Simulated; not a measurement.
# Hf2Co4Sn2, a composed functional: a self-consistent calculation at fixed positions

Program: an electronic-structure code (development build), plane waves with its own PAW datasets. The cell is strained, with displaced atoms. It was generated, and needn't be a real material.

## Input

Lengths are in Å, energies in eV and positions fractional. Keys for the starting density, mixing and convergence are left out.

```yaml
crystal:
  lattice:
    - [-3.224991, 0.065518, 3.141667]
    - [3.212865, -0.02068, 3.129541]
    - [-0.086198, 6.344558, 0.044838]
  atoms:
    - { symbol: Hf, position: [0.971225, 0.94986, 0.022303] }
    - { symbol: Hf, position: [0.543085, 0.538508, 0.525433] }
    - { symbol: Co, position: [0.000973, 0.501251, 0.240523] }
    - { symbol: Co, position: [0.480402, 0.999235, 0.712407] }
    - { symbol: Co, position: [0.005387, 0.451743, 0.72381] }
    - { symbol: Co, position: [0.479345, 0.030177, 0.262797] }
    - { symbol: Sn, position: [0.013946, 0.992028, 0.50901] }
    - { symbol: Sn, position: [0.492899, 0.437391, 0.99367] }
kpoints:
  mp_grid: { grid: [3, 3, 2], shift: [0, 0, 0] }
magnetization:
  spin_polarized: false
scf:
  occupations: { method: gaussian, width: 0.0974 }
hamiltonian:
  pseudopotentials: { kind: paw }
  xc: { preset: r2scan0, exx: 0.374 }
basis:
  ecutwfc: 500
```

## Result

The hybrid ran on the mesh above. Its free energy and density were then corrected to a 4×4×3 mesh, by adding the change that an r2SCAN run showed between the two meshes.

- Free energy: -64035.8294 eV per cell, -8004.4787 eV per atom (its zero depends on the PAW datasets)
- Valence electrons: 148
- k-points at the start of the run: 10
- Spin: not polarised

Electrons near each atom are the smooth valence density's integral over a sphere (radii in Å: Hf 1.40, Co 1.39, Sn 1.40). The spheres may overlap, only waves up to 11 Å⁻¹ are summed, and the values aren't ionic charges.

| Atom | Electrons |
|---|---|
| Hf 1 | 23.83 |
| Hf 2 | 24.05 |
| Co 3 | 16.84 |
| Co 4 | 16.98 |
| Co 5 | 16.87 |
| Co 6 | 16.78 |
| Sn 7 | 12.50 |
| Sn 8 | 12.39 |

Long-wave Fourier components of the smooth valence density, as the integral over the cell of the density times exp(-iG·r), in electrons:

| h k l | d, Å | Re | Im |
|---|---|---|---|
| 0 0 1 | 6.342 | -6.60 | 1.05 |
| 1 0 0 | 4.499 | 0.59 | 3.78 |
| 0 1 0 | 4.484 | 0.74 | 1.09 |
| 1 0 1 | 3.721 | 21.5 | -6.13 |
| 0 1 -1 | 3.676 | 13.9 | 2.80 |
| 0 1 1 | 3.646 | 17.4 | -6.57 |
| 1 0 -1 | 3.620 | 21.3 | 4.71 |
| 1 -1 0 | 3.218 | 1.67 | -8.49 |
| 0 0 2 | 3.171 | 1.42 | -20.7 |
| 1 1 0 | 3.135 | -4.28 | -1.21 |
| 1 -1 1 | 2.901 | -2.17 | -1.73 |
| 1 -1 -1 | 2.839 | 11.1 | -4.97 |
| 1 1 1 | 2.827 | 12.6 | 22.3 |
| 1 1 -1 | 2.795 | -3.50 | 18.2 |

This state isn't known to be the ground state. Spin polarisation was switched off, and a magnetic state may lie much lower.
